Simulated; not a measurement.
# Zr2Fe2Cl11, a composed functional: a self-consistent calculation at fixed positions

Program: an electronic-structure code (development build), plane waves with its own PAW datasets. The cell is a crystal's, with a point defect. It was generated, and needn't be a real material.

## Input

Lengths are in Å, energies in eV and positions fractional. Keys for the starting density, mixing and convergence are left out.

```yaml
crystal:
  lattice:
    - [3.108625, 5.482068, 0.022413]
    - [-3.194526, 5.531664, -0.022146]
    - [0.083588, 0.00029, 11.61461]
  atoms:
    - { symbol: Zr, position: [0.664458, 0.669917, 0.752982] }
    - { symbol: Zr, position: [0.326163, 0.33791, 0.246807] }
    - { symbol: Fe, position: [0.995128, 0.996578, 0.752894] }
    - { symbol: Fe, position: [0.002704, 0.001395, 0.246621] }
    - { symbol: Cl, position: [0.319881, 0.980701, 0.628549] }
    - { symbol: Cl, position: [0.670901, 0.339286, 0.626827] }
    - { symbol: Cl, position: [0.999403, 0.679827, 0.625492] }
    - { symbol: Cl, position: [0.69012, 0.969347, 0.863786] }
    - { symbol: Cl, position: [0.967285, 0.342732, 0.863759] }
    - { symbol: Cl, position: [0.651078, 0.03772, 0.369033] }
    - { symbol: Cl, position: [0.309099, 0.678148, 0.36775] }
    - { symbol: Cl, position: [0.0165, 0.30802, 0.36835] }
    - { symbol: Cl, position: [0.295164, 0.031, 0.133978] }
    - { symbol: Cl, position: [0.026076, 0.67346, 0.131986] }
    - { symbol: Cl, position: [0.647734, 0.32091, 0.131548] }
kpoints:
  mp_grid: { grid: [4, 3, 2], shift: [0.5, 0.5, 0.5] }
magnetization:
  spin_polarized: false
scf:
  occupations: { method: methfessel_paxton, width: 0.2233 }
  lower_state_search: "off"
hamiltonian:
  pseudopotentials: { kind: paw }
  xc:
    exchange: { pbe: { weight: 1.0, kappa: 0.701, mu: 0.2438 } }
    correlation: pbe
total_charge: 2
basis:
  ecutwfc: 420
```

## Result

- Free energy: -29309.2895 eV per cell, -1953.9526 eV per atom (its zero depends on the PAW datasets)
- Energy extrapolated to zero smearing: -29309.2794 eV per cell
- Valence electrons: 131
- k-points at the start of the run: 12
- Spin: not polarised

Electrons near each atom are the smooth valence density's integral over a sphere (radii in Å: Zr 1.40, Fe 1.40, Cl 1.28). The spheres may overlap, only waves up to 11 Å⁻¹ are summed, and the values aren't ionic charges.

| Atom | Electrons |
|---|---|
| Zr 1 | 9.83 |
| Zr 2 | 10.00 |
| Fe 3 | 15.11 |
| Fe 4 | 15.23 |
| Cl 5 | 6.13 |
| Cl 6 | 6.09 |
| Cl 7 | 6.08 |
| Cl 8 | 6.22 |
| Cl 9 | 6.19 |
| Cl 10 | 6.16 |
| Cl 11 | 6.14 |
| Cl 12 | 6.16 |
| Cl 13 | 6.20 |
| Cl 14 | 6.19 |
| Cl 15 | 6.19 |

Long-wave Fourier components of the smooth valence density, as its integral over the cell times exp(-iG·r), in electrons:

| h k l | d, Å | Re | Im |
|---|---|---|---|
| 0 0 1 | 11.614 | -4.37 | -5.28 |
| 0 0 2 | 5.807 | -52.3 | -6.20 |
| 0 1 0 | 5.507 | 23.1 | -5.13 |
| 1 1 0 | 5.506 | 17.2 | 1.41 |
| 1 0 0 | 5.433 | 24.2 | 3.22 |
| 0 1 -1 | 5.000 | 16.5 | -4.14 |
| 1 1 1 | 4.976 | 12.3 | -3.56 |
| 1 1 -1 | 4.975 | -19.7 | 4.96 |
| 0 1 1 | 4.952 | -13.7 | -1.54 |
| 1 0 1 | 4.945 | -20.1 | 5.66 |
| 1 0 -1 | 4.898 | 24.8 | 1.83 |
| 0 1 -2 | 4.021 | -22.5 | -1.86 |
| 1 1 2 | 3.996 | -16.4 | -5.93 |
| 1 1 -2 | 3.995 | -18.3 | 5.74 |

This state isn't known to be the ground state.
